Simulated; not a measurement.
# EuN, PBE: a self-consistent calculation at fixed positions

Program: an electronic-structure code (development build), plane waves with its own PAW datasets. The cell is a known structure type with other elements put in, then strained and with its atoms displaced. It was generated, and needn't be a real material.

## Input

Lengths are in Å, energies in eV and positions fractional. Keys for the starting density, mixing and convergence are left out.

```yaml
crystal:
  lattice:
    - [-0.044407, 2.692376, 2.718997]
    - [2.658651, 0.018056, 2.656534]
    - [2.66376, 2.635023, 0.012946]
  atoms:
    - { symbol: Eu, position: [0.009838, 0.018011, 0.947771] }
    - { symbol: "N", position: [0.513137, 0.478389, 0.532096] }
kpoints:
  mp_grid: { grid: [6, 6, 6], shift: [0.5, 0.0, 0.5] }
magnetization:
  spin_polarized: false
scf:
  occupations: { method: fermi_dirac }
  lower_state_search: "off"
hamiltonian:
  pseudopotentials: { kind: paw }
  xc: pbe
basis:
  ecutwfc: 420
```

## Result

- Free energy: -9146.0527 eV per cell, -4573.0263 eV per atom (its zero depends on the PAW datasets)
- Energy extrapolated to zero smearing: -9145.6513 eV per cell
- Valence electrons: 22
- k-points at the start of the run: 108
- Spin: not polarised

Electrons near each atom are the smooth valence density's integral over a sphere (radii in Å: Eu 1.40, N 1.02). The spheres may overlap, only waves up to 11 Å⁻¹ are summed, and the values aren't ionic charges.

| Atom | Electrons |
|---|---|
| Eu 1 | 14.67 |
| N 2 | 4.62 |

Long-wave Fourier components of the smooth valence density, as its integral over the cell times exp(-iG·r), in electrons:

| h k l | d, Å | Re | Im |
|---|---|---|---|
| 1 0 0 | 3.150 | 6.37 | -0.32 |
| 1 1 1 | 3.081 | 6.19 | 2.04 |
| 0 0 1 | 3.061 | 5.78 | 3.88 |
| 0 1 0 | 3.053 | 6.19 | -1.59 |
| 0 1 1 | 2.683 | 11.5 | 1.62 |
| 1 1 0 | 2.680 | 11.6 | -1.32 |
| 1 0 1 | 2.654 | 11.2 | 1.35 |
| 1 0 -1 | 1.914 | 6.81 | -1.85 |
| 2 1 1 | 1.913 | 7.14 | 0.08 |
| 1 -1 0 | 1.900 | 7.08 | -0.11 |
| 1 2 1 | 1.879 | 6.98 | 0.19 |
| 1 1 2 | 1.873 | 6.24 | 1.82 |
| 0 1 -1 | 1.860 | 6.25 | -1.64 |
| 2 1 0 | 1.638 | 2.66 | -0.90 |

This state isn't known to be the ground state.
